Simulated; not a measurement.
# NaBr6YCs2, a composed functional: a self-consistent calculation at fixed positions

Program: an electronic-structure code (development build), plane waves with its own PAW datasets. The cell is strained, with displaced atoms. It was generated, and needn't be a real material.

## Input

Lengths are in Å, energies in eV and positions fractional. Keys for the starting density, mixing and convergence are left out.

```yaml
crystal:
  lattice:
    - [-0.092834, 5.684311, 5.549846]
    - [5.544358, -0.116022, 5.573034]
    - [5.618642, 5.781783, -0.190306]
  atoms:
    - { symbol: Na, position: [0.495497, 0.490398, 0.507075] }
    - { symbol: Br, position: [0.706639, 0.265961, 0.281343] }
    - { symbol: Br, position: [0.248451, 0.770947, 0.235862] }
    - { symbol: Br, position: [0.227843, 0.783754, 0.743459] }
    - { symbol: Br, position: [0.714674, 0.273267, 0.743799] }
    - { symbol: Br, position: [0.263198, 0.222565, 0.771232] }
    - { symbol: Br, position: [0.749057, 0.723298, 0.260865] }
    - { symbol: "Y", position: [0.967611, 0.022065, 0.980415] }
    - { symbol: Cs, position: [0.260858, 0.228464, 0.241236] }
    - { symbol: Cs, position: [0.778602, 0.73898, 0.741524] }
kpoints:
  mp_grid: { grid: [2, 2, 2], shift: [0, 0, 0] }
magnetization:
  spin_polarized: false
scf:
  occupations: { method: fermi_dirac }
hamiltonian:
  pseudopotentials: { kind: paw }
  xc:
    exchange: pbe
    correlation: pbe
    exx: { coeff: 0.354, omega: 0.194 }
basis:
  ecutwfc: 420
```

## Result

The hybrid ran on the mesh above. Its free energy and density were then corrected to a 3×3×3 mesh, by adding the change that a PBE run showed between the two meshes.

- Free energy: -33428.5423 eV per cell, -3342.8542 eV per atom (its zero depends on the PAW datasets)
- Valence electrons: 80
- k-points at the start of the run: 8
- Spin: not polarised

Electrons near each atom are the smooth valence density's integral over a sphere (radii in Å: Na 1.40, Br 1.40, Y 1.40, Cs 1.40). The spheres may overlap, only waves up to 11 Å⁻¹ are summed, and the values aren't ionic charges.

| Atom | Electrons |
|---|---|
| Na 1 | 8.39 |
| Br 2 | 6.14 |
| Br 3 | 6.11 |
| Br 4 | 6.16 |
| Br 5 | 6.15 |
| Br 6 | 6.14 |
| Br 7 | 6.12 |
| Y 8 | 8.59 |
| Cs 9 | 6.68 |
| Cs 10 | 6.67 |

Long-wave Fourier components of the smooth valence density, as its integral over the cell times exp(-iG·r), in electrons:

| h k l | d, Å | Re | Im |
|---|---|---|---|
| 0 0 1 | 6.710 | -0.08 | 1.38 |
| 0 1 0 | 6.591 | 1.65 | -1.70 |
| 1 0 0 | 6.561 | -1.33 | 1.11 |
| 1 1 1 | 6.417 | -2.46 | 1.04 |
| 1 0 1 | 5.788 | 14.4 | 1.28 |
| 1 1 0 | 5.652 | 14.7 | 0.32 |
| 0 1 1 | 5.626 | 15.2 | 0.62 |
| 0 1 -1 | 4.121 | 14.8 | -1.82 |
| 1 0 -1 | 4.048 | 14.8 | -3.23 |
| 1 -1 0 | 4.043 | 14.7 | -7.31 |
| 1 1 2 | 4.026 | 14.2 | 2.32 |
| 2 1 1 | 3.970 | 13.9 | 2.49 |
| 1 2 1 | 3.929 | 14.5 | 1.36 |
| 1 0 2 | 3.516 | -2.17 | 2.88 |

This state isn't known to be the ground state.
